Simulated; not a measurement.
# CsTi2O6, PBEsol: a self-consistent calculation at fixed positions

Program: an electronic-structure code (development build), plane waves with its own PAW datasets. The cell is a known structure type with other elements put in, at an estimated volume. It was generated, and needn't be a real material.

## Input

Lengths are in Å, energies in eV and positions fractional. Keys for the starting density, mixing and convergence are left out.

```yaml
crystal:
  lattice:
    - [0.0, 4.038168, 0.0]
    - [5.183449, -2.019084, 0.0]
    - [-1.602982, 2.019084, -6.507453]
  atoms:
    - { symbol: Cs, position: [0.0, 0.0, 0.0] }
    - { symbol: Ti, position: [0.8236, 0.2524, 0.6052] }
    - { symbol: Ti, position: [0.1764, 0.7476, 0.3948] }
    - { symbol: O, position: [0.98, 0.645, 0.685] }
    - { symbol: O, position: [0.02, 0.355, 0.315] }
    - { symbol: O, position: [0.66, 0.205, 0.885] }
    - { symbol: O, position: [0.34, 0.795, 0.115] }
    - { symbol: O, position: [0.283, 0.156, 0.59] }
    - { symbol: O, position: [0.717, 0.844, 0.41] }
kpoints:
  mp_grid: { grid: [5, 4, 3], shift: [0.5, 0.0, 0.5] }
magnetization:
  spin_polarized: false
scf:
  occupations: { method: fermi_dirac, width: 0.0156 }
  lower_state_search: "off"
hamiltonian:
  pseudopotentials: { kind: paw }
  xc: pbesol
basis:
  ecutwfc: 420
```

## Result

- Free energy: -13899.0345 eV per cell, -1544.3372 eV per atom (its zero depends on the PAW datasets)
- Energy extrapolated to zero smearing: -13899.0325 eV per cell
- Valence electrons: 69
- k-points at the start of the run: 31
- Spin: not polarised

Electrons near each atom are the smooth valence density's integral over a sphere (radii in Å: Cs 1.40, Ti 1.40, O 0.95). The spheres may overlap, only waves up to 11 Å⁻¹ are summed, and the values aren't ionic charges.

| Atom | Electrons |
|---|---|
| Cs 1 | 6.67 |
| Ti 2 | 11.27 |
| Ti 3 | 11.27 |
| O 4 | 5.53 |
| O 5 | 5.53 |
| O 6 | 5.46 |
| O 7 | 5.46 |
| O 8 | 5.58 |
| O 9 | 5.58 |

Long-wave Fourier components of the smooth valence density, as its integral over the cell times exp(-iG·r), in electrons:

| h k l | d, Å | Re | Im |
|---|---|---|---|
| 0 0 1 | 6.508 | -15.1 | 0.00 |
| 0 1 0 | 5.033 | 7.92 | 0.00 |
| 0 1 -1 | 4.541 | -9.61 | 0.00 |
| 1 0 0 | 3.690 | 13.9 | 0.00 |
| 1 -1 1 | 3.690 | 13.9 | 0.00 |
| 0 1 1 | 3.587 | 17.2 | 0.00 |
| 1 0 1 | 3.519 | -17.8 | 0.00 |
| 1 -1 0 | 3.519 | -17.8 | 0.00 |
| 0 0 2 | 3.254 | 5.83 | 0.00 |
| 0 1 -2 | 3.090 | 16.3 | 0.00 |
| 1 0 -1 | 2.970 | 1.45 | 0.00 |
| 1 -1 2 | 2.970 | 1.45 | 0.00 |
| 1 0 2 | 2.719 | -5.13 | 0.00 |
| 1 -1 -1 | 2.719 | -5.14 | 0.00 |

This state isn't known to be the ground state.
